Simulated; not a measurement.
# Lu2Cl2O4H4, r2SCAN: a self-consistent calculation at fixed positions

Program: an electronic-structure code (development build), plane waves with its own PAW datasets. The cell is strained, with displaced atoms. It was generated, and needn't be a real material.

## Input

Lengths are in Å, energies in eV and positions fractional. Keys for the starting density, mixing and convergence are left out.

```yaml
crystal:
  lattice:
    - [6.156757, -0.046343, -0.056984]
    - [-0.026329, 3.504358, 0.094832]
    - [-1.737284, 0.183516, 6.286925]
  atoms:
    - { symbol: Lu, position: [0.277546, 0.244546, 0.104938] }
    - { symbol: Lu, position: [0.720502, 0.752753, 0.905146] }
    - { symbol: Cl, position: [0.229654, 0.769629, 0.426023] }
    - { symbol: Cl, position: [0.76, 0.243108, 0.575513] }
    - { symbol: O, position: [0.099862, 0.770335, 0.908843] }
    - { symbol: O, position: [0.899007, 0.256609, 0.097156] }
    - { symbol: H, position: [0.139521, 0.755398, 0.7653] }
    - { symbol: H, position: [0.876073, 0.267896, 0.238694] }
    - { symbol: O, position: [0.555241, 0.746127, 0.166816] }
    - { symbol: O, position: [0.460217, 0.22821, 0.839522] }
    - { symbol: H, position: [0.646712, 0.753647, 0.302181] }
    - { symbol: H, position: [0.348755, 0.25425, 0.700503] }
kpoints:
  mp_grid: { grid: [3, 5, 3], shift: [0.0, 0.5, 0.0] }
magnetization:
  spin_polarized: false
scf:
  occupations: { method: methfessel_paxton, width: 0.2128 }
  lower_state_search: "off"
hamiltonian:
  pseudopotentials: { kind: paw }
  xc: r2scan
basis:
  ecutwfc: 500
```

## Result

- Free energy: -34008.8219 eV per cell, -2834.0685 eV per atom (its zero depends on the PAW datasets)
- Energy extrapolated to zero smearing: -34008.8219 eV per cell
- Valence electrons: 92
- k-points at the start of the run: 23
- Spin: not polarised

Electrons near each atom are the smooth valence density's integral over a sphere (radii in Å: Lu 1.40, Cl 1.28, O 0.95, H 0.66). The spheres may overlap, only waves up to 11 Å⁻¹ are summed, and the values aren't ionic charges.

| Atom | Electrons |
|---|---|
| Lu 1 | 22.90 |
| Lu 2 | 22.97 |
| Cl 3 | 6.29 |
| Cl 4 | 6.29 |
| O 5 | 5.89 |
| O 6 | 5.95 |
| H 7 | 0.89 |
| H 8 | 1.03 |
| O 9 | 5.99 |
| O 10 | 5.93 |
| H 11 | 1.22 |
| H 12 | 1.03 |

Long-wave Fourier components of the smooth valence density, as its integral over the cell times exp(-iG·r), in electrons:

| h k l | d, Å | Re | Im |
|---|---|---|---|
| 0 0 1 | 6.264 | 40.3 | -1.39 |
| 1 0 0 | 5.919 | -8.29 | 0.53 |
| 1 0 -1 | 5.051 | 16.2 | 1.17 |
| 1 0 1 | 3.811 | -23.0 | 0.53 |
| 0 1 0 | 3.500 | 2.64 | -0.01 |
| 1 0 -2 | 3.149 | 24.9 | 1.85 |
| 0 0 2 | 3.132 | 12.7 | -0.69 |
| 0 1 1 | 3.128 | -13.6 | 1.42 |
| 2 0 -1 | 3.015 | -20.6 | -1.57 |
| 1 1 0 | 3.013 | -24.5 | -1.24 |
| 1 -1 0 | 3.013 | 23.9 | -1.30 |
| 0 1 -1 | 2.987 | 15.0 | -0.20 |
| 2 0 0 | 2.960 | -28.9 | -1.53 |
| 1 -1 -1 | 2.937 | 21.4 | 1.16 |

This state isn't known to be the ground state.
